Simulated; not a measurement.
# Cd2In4S8, a composed functional: a self-consistent calculation at fixed positions

Program: an electronic-structure code (development build), plane waves with its own PAW datasets. The cell is strained, with displaced atoms. It was generated, and needn't be a real material.

## Input

Lengths are in Å, energies in eV and positions fractional. Keys for the starting density, mixing and convergence are left out.

```yaml
crystal:
  lattice:
    - [0.14121, 5.23988, 5.45198]
    - [5.578461, -0.03616, 5.62935]
    - [5.53756, 5.376349, 0.004742]
  atoms:
    - { symbol: Cd, position: [0.987332, 0.986062, 0.02544] }
    - { symbol: Cd, position: [0.255773, 0.232941, 0.250784] }
    - { symbol: In, position: [0.653696, 0.602806, 0.648363] }
    - { symbol: In, position: [0.110907, 0.688919, 0.603863] }
    - { symbol: In, position: [0.619352, 0.664236, 0.101947] }
    - { symbol: In, position: [0.668544, 0.174251, 0.576206] }
    - { symbol: S, position: [0.362899, 0.378067, 0.388789] }
    - { symbol: S, position: [0.382227, 0.874477, 0.866322] }
    - { symbol: S, position: [0.407281, 0.374082, 0.8317] }
    - { symbol: S, position: [0.81881, 0.421202, 0.902287] }
    - { symbol: S, position: [0.854131, 0.38773, 0.345833] }
    - { symbol: S, position: [0.866133, 0.864289, 0.891028] }
    - { symbol: S, position: [0.399102, 0.805165, 0.415314] }
    - { symbol: S, position: [0.855455, 0.913811, 0.382325] }
kpoints:
  mp_grid: { grid: [3, 3, 3], shift: [0.0, 0.0, 0.0] }
magnetization:
  spin_polarized: false
scf:
  occupations: { method: fermi_dirac }
  lower_state_search: "off"
hamiltonian:
  pseudopotentials: { kind: paw }
  xc:
    exchange: { pbe: { weight: 1.0, kappa: 0.51, mu: 0.1256 } }
    correlation: lyp
basis:
  ecutwfc: 420
```

## Result

- Free energy: -45450.4265 eV per cell, -3246.4590 eV per atom (its zero depends on the PAW datasets)
- Energy extrapolated to zero smearing: -45450.4172 eV per cell
- Valence electrons: 140
- k-points at the start of the run: 14
- Spin: not polarised

Electrons near each atom are the smooth valence density's integral over a sphere (radii in Å: Cd 1.40, In 1.40, S 1.32). The spheres may overlap, only waves up to 11 Å⁻¹ are summed, and the values aren't ionic charges.

| Atom | Electrons |
|---|---|
| Cd 1 | 18.94 |
| Cd 2 | 18.72 |
| In 3 | 11.50 |
| In 4 | 11.50 |
| In 5 | 11.56 |
| In 6 | 11.62 |
| S 7 | 5.25 |
| S 8 | 5.33 |
| S 9 | 5.30 |
| S 10 | 5.42 |
| S 11 | 5.52 |
| S 12 | 5.41 |
| S 13 | 5.43 |
| S 14 | 5.44 |

Long-wave Fourier components of the smooth valence density, as the integral over the cell of the density times exp(-iG·r), in electrons:

| h k l | d, Å | Re | Im |
|---|---|---|---|
| 0 1 0 | 6.385 | 3.49 | 2.27 |
| 1 1 1 | 6.329 | -3.43 | 2.70 |
| 0 0 1 | 6.328 | 0.35 | -5.69 |
| 1 0 0 | 6.117 | 2.09 | 5.78 |
| 1 1 0 | 5.534 | 8.59 | -0.28 |
| 0 1 1 | 5.484 | -3.14 | -1.68 |
| 1 0 1 | 5.324 | -3.86 | -0.77 |
| 1 2 1 | 3.962 | 30.7 | 0.87 |
| 0 1 -1 | 3.900 | 31.9 | 11.7 |
| 1 1 2 | 3.857 | 30.8 | 0.85 |
| 1 0 -1 | 3.832 | 28.6 | 4.33 |
| 1 -1 0 | 3.784 | 31.7 | -7.05 |
| 2 1 1 | 3.776 | 29.7 | -0.99 |
| 1 2 0 | 3.378 | 26.0 | 27.9 |

This state isn't known to be the ground state.
